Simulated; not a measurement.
# S4Sb4I4, PBE: a self-consistent calculation at fixed positions

Program: an electronic-structure code (development build), plane waves with its own PAW datasets. The cell is strained, with displaced atoms. It was generated, and needn't be a real material.

## Input

Lengths are in Å, energies in eV and positions fractional. Keys for the starting density, mixing and convergence are left out.

```yaml
crystal:
  lattice:
    - [8.227379, 0.032021, -0.040296]
    - [0.038093, 10.260825, -0.119938]
    - [-0.019744, -0.0494, 4.217648]
  atoms:
    - { symbol: S, position: [0.833792, 0.053854, 0.259034] }
    - { symbol: S, position: [0.167419, 0.929127, 0.751527] }
    - { symbol: S, position: [0.332587, 0.438745, 0.274385] }
    - { symbol: S, position: [0.667403, 0.549549, 0.743466] }
    - { symbol: Sb, position: [0.134651, 0.127838, 0.231652] }
    - { symbol: Sb, position: [0.894302, 0.8754, 0.736454] }
    - { symbol: Sb, position: [0.613588, 0.367005, 0.2465] }
    - { symbol: Sb, position: [0.38099, 0.631773, 0.75129] }
    - { symbol: I, position: [0.519836, 0.825689, 0.24088] }
    - { symbol: I, position: [0.49085, 0.172387, 0.767726] }
    - { symbol: I, position: [0.021848, 0.67655, 0.247047] }
    - { symbol: I, position: [0.982025, 0.319026, 0.730482] }
kpoints:
  mp_grid: { grid: [3, 2, 4], shift: [0.5, 0.5, 0.5] }
magnetization:
  spin_polarized: false
scf:
  occupations: { method: fermi_dirac }
  lower_state_search: "off"
hamiltonian:
  pseudopotentials: { kind: paw }
  xc: pbe
basis:
  ecutwfc: 420
```

## Result

- Free energy: -59600.5152 eV per cell, -4966.7096 eV per atom (its zero depends on the PAW datasets)
- Energy extrapolated to zero smearing: -59600.5148 eV per cell
- Valence electrons: 152
- k-points at the start of the run: 12
- Spin: not polarised

Electrons near each atom are the smooth valence density's integral over a sphere (radii in Å: S 1.32, Sb 1.40, I 1.40). The spheres may overlap, only waves up to 11 Å⁻¹ are summed, and the values aren't ionic charges.

| Atom | Electrons |
|---|---|
| S 1 | 5.18 |
| S 2 | 5.30 |
| S 3 | 5.24 |
| S 4 | 5.21 |
| Sb 5 | 12.77 |
| Sb 6 | 12.96 |
| Sb 7 | 12.89 |
| Sb 8 | 12.82 |
| I 9 | 15.05 |
| I 10 | 15.07 |
| I 11 | 15.07 |
| I 12 | 15.04 |

Long-wave Fourier components of the smooth valence density, as its integral over the cell times exp(-iG·r), in electrons:

| h k l | d, Å | Re | Im |
|---|---|---|---|
| 0 1 0 | 10.258 | 1.57 | -0.19 |
| 1 0 0 | 8.227 | -0.57 | -1.47 |
| 1 1 0 | 6.441 | 10.3 | 1.41 |
| 1 -1 0 | 6.395 | 7.39 | -1.56 |
| 0 2 0 | 5.129 | -22.6 | 0.54 |
| 1 2 0 | 4.367 | -25.2 | 1.70 |
| 1 -2 0 | 4.338 | 24.6 | -0.34 |
| 0 0 1 | 4.217 | 0.54 | -0.06 |
| 2 0 0 | 4.114 | 44.8 | -2.35 |
| 0 1 -1 | 3.932 | -5.91 | -0.67 |
| 0 1 1 | 3.868 | 9.81 | -0.05 |
| 2 1 0 | 3.828 | -15.7 | 1.35 |
| 2 -1 0 | 3.808 | 16.3 | -1.83 |
| 1 0 -1 | 3.767 | -2.09 | -2.80 |

This state isn't known to be the ground state.
